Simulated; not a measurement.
# Sn2Mo2, PBE0: a self-consistent calculation at fixed positions

Program: an electronic-structure code (development build), plane waves with its own PAW datasets. The cell is a known structure type with other elements put in, at an estimated volume. It was generated, and needn't be a real material.

## Input

Lengths are in Å, energies in eV and positions fractional. Keys for the starting density, mixing and convergence are left out.

```yaml
crystal:
  lattice:
    - [4.07394408, 0.0, 0.0]
    - [0.0, 4.07394408, 0.0]
    - [0.0, 0.0, 5.18190365]
  atoms:
    - { symbol: Sn, position: [0.0, 0.5, 0.2385] }
    - { symbol: Sn, position: [0.5, 0.0, 0.7615] }
    - { symbol: Mo, position: [0.0, 0.0, 0.0], spin: 2.0 }
    - { symbol: Mo, position: [0.5, 0.5, 0.0], spin: -2.0 }
kpoints:
  mp_grid: { grid: [5, 5, 4], shift: [0, 0, 0] }
magnetization:
  spin_polarized: true
scf:
  occupations: { method: fermi_dirac }
hamiltonian:
  pseudopotentials: { kind: paw }
  xc: pbe0
basis:
  ecutwfc: 420
```

## Result

- Free energy: -21960.6601 eV per cell, -5490.1650 eV per atom (its zero depends on the PAW datasets)
- Energy extrapolated to zero smearing: -21960.6524 eV per cell
- Valence electrons: 56
- k-points at the start of the run: 18
- Spin: collinear
- Total spin moment of the cell: about -0.7 μB

Electrons near each atom are the smooth valence density's integral over a sphere (radii in Å: Sn 1.40, Mo 1.40). The spheres may overlap, only waves up to 11 Å⁻¹ are summed, and the values aren't ionic charges. The spin moments are the program's own, from other spheres that don't overlap.

| Atom | Electrons | Spin moment, μB |
|---|---|---|
| Sn 1 | 13.11 | 0.01 |
| Sn 2 | 13.11 | 0.01 |
| Mo 3 | 13.33 | -0.29 |
| Mo 4 | 13.33 | -0.29 |

Long-wave Fourier components of the smooth valence density, as its integral over the cell times exp(-iG·r), in electrons:

| h k l | d, Å | Re | Im |
|---|---|---|---|
| 0 0 1 | 5.182 | 24.3 | 0.00 |
| 0 1 1 | 3.203 | 0.00 | 17.2 |
| 0 1 -1 | 3.203 | 0.00 | -17.2 |
| 1 0 1 | 3.203 | 0.00 | -17.2 |
| 1 0 -1 | 3.203 | 0.00 | 17.2 |
| 1 1 0 | 2.881 | -0.82 | 0.00 |
| 1 -1 0 | 2.881 | -0.82 | 0.00 |
| 0 0 2 | 2.591 | -1.27 | 0.00 |
| 1 1 1 | 2.518 | 11.4 | 0.00 |
| 1 1 -1 | 2.518 | 11.4 | 0.00 |
| 1 -1 1 | 2.518 | 11.4 | 0.00 |
| 1 -1 -1 | 2.518 | 11.4 | 0.00 |
| 0 1 2 | 2.186 | 0.00 | 1.95 |
| 0 1 -2 | 2.186 | 0.00 | -1.95 |

This state isn't known to be the ground state.
